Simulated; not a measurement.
# Ge2Ti2Y2, LDA with spin-orbit coupling: a self-consistent calculation at fixed positions

Program: an electronic-structure code (development build), plane waves with its own PAW datasets. The cell is strained, with displaced atoms. It was generated, and needn't be a real material.

## Input

Lengths are in Å, energies in eV and positions fractional. Keys for the starting density, mixing and convergence are left out.

```yaml
crystal:
  lattice:
    - [0.001001, 4.128767, 0.003512]
    - [4.128814, 0.001001, -5.0e-05]
    - [2.065001, 2.058267, -7.775901]
  atoms:
    - { symbol: Ge, position: [0.162341, 0.130213, 0.720004] }
    - { symbol: Ge, position: [0.858612, 0.899021, 0.272424] }
    - { symbol: Ti, position: [0.492015, 0.999109, 0.015005] }
    - { symbol: Ti, position: [0.981427, 0.53529, 0.998601] }
    - { symbol: "Y", position: [0.369871, 0.302597, 0.331773] }
    - { symbol: "Y", position: [0.656886, 0.67772, 0.664995] }
kpoints:
  mp_grid: { grid: [5, 5, 3], shift: [0.0, 0.0, 0.0] }
magnetization:
  noncollinear: true
  spin_orbit: true
scf:
  occupations: { method: fermi_dirac }
hamiltonian:
  pseudopotentials: { kind: paw_fr }
  xc: lda
basis:
  ecutwfc: 420
```

## Result

- Free energy: -20828.1649 eV per cell, -3471.3608 eV per atom (its zero depends on the PAW datasets)
- Energy extrapolated to zero smearing: -20828.0217 eV per cell
- Valence electrons: 74
- k-points at the start of the run: 38
- Spin: spinor wavefunctions, with every site's spin moment under 0.01 μB

Electrons near each atom are the smooth valence density's integral over a sphere (radii in Å: Ge 1.40, Ti 1.40, Y 1.40). The spheres may overlap, only waves up to 11 Å⁻¹ are summed, and the values aren't ionic charges.

| Atom | Electrons |
|---|---|
| Ge 1 | 13.04 |
| Ge 2 | 13.12 |
| Ti 3 | 10.77 |
| Ti 4 | 10.75 |
| Y 5 | 8.97 |
| Y 6 | 8.90 |

Long-wave Fourier components of the smooth valence density, as its integral over the cell times exp(-iG·r), in electrons:

| h k l | d, Å | Re | Im |
|---|---|---|---|
| 0 0 1 | 7.778 | 8.03 | -1.15 |
| 1 0 0 | 3.992 | 4.20 | 0.46 |
| 0 1 1 | 3.991 | 3.54 | -0.30 |
| 0 1 0 | 3.991 | 11.6 | 0.13 |
| 1 0 1 | 3.989 | 10.7 | 1.23 |
| 0 0 2 | 3.889 | -10.5 | -2.64 |
| 1 0 -1 | 3.233 | -7.04 | 0.28 |
| 0 1 2 | 3.230 | -7.53 | 1.95 |
| 0 1 -1 | 3.230 | -4.30 | 4.99 |
| 1 0 2 | 3.227 | -5.27 | 1.70 |
| 1 1 1 | 2.920 | 14.9 | -1.74 |
| 1 -1 0 | 2.919 | 14.5 | -3.59 |
| 1 1 0 | 2.735 | -19.9 | 0.78 |
| 1 -1 -1 | 2.734 | -22.2 | -2.80 |

This state isn't known to be the ground state.
